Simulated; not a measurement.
# Ni4C2, BLYP: a self-consistent calculation at fixed positions

Program: an electronic-structure code (development build), plane waves with its own PAW datasets. The cell is a known structure type with other elements put in, at an estimated volume. It was generated, and needn't be a real material.

## Input

Lengths are in Å, energies in eV and positions fractional. Keys for the starting density, mixing and convergence are left out.

```yaml
crystal:
  lattice:
    - [2.881394, 0.0, 0.0]
    - [0.0, 4.4227, 0.0]
    - [0.0, 0.0, 4.347305]
  atoms:
    - { symbol: Ni, position: [0.0, 0.347, 0.258] }
    - { symbol: Ni, position: [0.5, 0.153, 0.758] }
    - { symbol: Ni, position: [0.0, 0.653, 0.742] }
    - { symbol: Ni, position: [0.5, 0.847, 0.242] }
    - { symbol: C, position: [0.0, 0.0, 0.0] }
    - { symbol: C, position: [0.5, 0.5, 0.5] }
kpoints:
  mp_grid: { grid: [6, 4, 4], shift: [0.0, 0.5, 0.0] }
magnetization:
  spin_polarized: false
scf:
  occupations: { method: fermi_dirac, width: 0.1239 }
  lower_state_search: "off"
hamiltonian:
  pseudopotentials: { kind: paw }
  xc: blyp
basis:
  ecutwfc: 420
```

## Result

- Free energy: -23894.9811 eV per cell, -3982.4969 eV per atom (its zero depends on the PAW datasets)
- Energy extrapolated to zero smearing: -23894.9238 eV per cell
- Valence electrons: 80
- k-points at the start of the run: 24
- Spin: not polarised

Electrons near each atom are the smooth valence density's integral over a sphere (radii in Å: Ni 1.38, C 1.06). The spheres may overlap, only waves up to 11 Å⁻¹ are summed, and the values aren't ionic charges.

| Atom | Electrons |
|---|---|
| Ni 1 | 18.45 |
| Ni 2 | 18.45 |
| Ni 3 | 18.45 |
| Ni 4 | 18.45 |
| C 5 | 4.18 |
| C 6 | 4.18 |

Long-wave Fourier components of the smooth valence density, as its integral over the cell times exp(-iG·r), in electrons:

| h k l | d, Å | Re | Im |
|---|---|---|---|
| 0 1 1 | 3.100 | 6.39 | 0.00 |
| 0 1 -1 | 3.100 | 6.39 | 0.00 |
| 1 1 0 | 2.414 | -24.0 | 0.00 |
| 1 -1 0 | 2.414 | -24.0 | 0.00 |
| 1 0 1 | 2.402 | 1.10 | 0.00 |
| 1 0 -1 | 2.402 | 1.10 | 0.00 |
| 0 2 0 | 2.211 | -12.5 | 0.00 |
| 0 0 2 | 2.174 | -41.6 | 0.00 |
| 1 1 1 | 2.111 | -35.9 | 0.00 |
| 1 1 -1 | 2.111 | 35.9 | 0.00 |
| 1 -1 1 | 2.111 | 35.9 | 0.00 |
| 1 -1 -1 | 2.111 | -35.9 | 0.00 |
| 0 2 1 | 1.971 | 38.7 | 0.00 |
| 0 2 -1 | 1.971 | -38.7 | 0.00 |

This state isn't known to be the ground state.
